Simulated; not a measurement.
# PTlHf, HSE06 with spin-orbit coupling: a self-consistent calculation at fixed positions

Program: an electronic-structure code (development build), plane waves with its own PAW datasets. The cell is a known structure type with other elements put in, at an estimated volume. It was generated, and needn't be a real material.

## Input

Lengths are in Å, energies in eV and positions fractional. Keys for the starting density, mixing and convergence are left out.

```yaml
crystal:
  lattice:
    - [2.088662, 3.617669, 0.0]
    - [-2.088662, 3.617669, 0.0]
    - [0.0, 0.0, 6.773446]
  atoms:
    - { symbol: P, position: [0.3333, 0.3334, 0.226] }
    - { symbol: Tl, position: [0.3333, 0.3334, 0.631] }
    - { symbol: Hf, position: [0.0, 0.0, 0.0] }
kpoints:
  mp_grid: { grid: [3, 3, 2], shift: [0, 0, 0] }
magnetization:
  noncollinear: true
  spin_orbit: true
scf:
  occupations: { method: fermi_dirac }
hamiltonian:
  pseudopotentials: { kind: paw_fr }
  xc: hse06
basis:
  ecutwfc: 420
```

## Result

The hybrid ran on the mesh above. Its free energy and density were then corrected to a 5×5×3 mesh, by adding the change that a PBE run showed between the two meshes.

- Free energy: -27935.6688 eV per cell, -9311.8896 eV per atom (its zero depends on the PAW datasets)
- Valence electrons: 44
- k-points at the start of the run: 8
- Spin: spinor wavefunctions, with every site's spin moment under 0.01 μB

Electrons near each atom are the smooth valence density's integral over a sphere (radii in Å: P 1.39, Tl 1.40, Hf 1.40). The spheres may overlap, only waves up to 11 Å⁻¹ are summed, and the values aren't ionic charges.

| Atom | Electrons |
|---|---|
| P 1 | 4.32 |
| Tl 2 | 11.20 |
| Hf 3 | 23.46 |

Long-wave Fourier components of the smooth valence density, as its integral over the cell times exp(-iG·r), in electrons:

| h k l | d, Å | Re | Im |
|---|---|---|---|
| 0 0 1 | 6.773 | 16.5 | 4.14 |
| 1 1 0 | 3.618 | 13.8 | 9.24 |
| 1 0 0 | 3.618 | 13.8 | -9.24 |
| 0 1 0 | 3.618 | 13.8 | -9.24 |
| 0 0 2 | 3.387 | 15.6 | -8.57 |
| 1 1 1 | 3.191 | 17.2 | -5.73 |
| 1 1 -1 | 3.191 | 23.1 | -2.29 |
| 1 0 1 | 3.191 | 23.1 | 2.29 |
| 1 0 -1 | 3.191 | 17.2 | 5.73 |
| 0 1 1 | 3.191 | 23.1 | 2.28 |
| 0 1 -1 | 3.191 | 17.2 | 5.73 |
| 1 1 2 | 2.472 | 20.7 | 1.72 |
| 1 1 -2 | 2.472 | 10.7 | -3.95 |
| 1 0 2 | 2.472 | 10.7 | 3.95 |

This state isn't known to be the ground state.
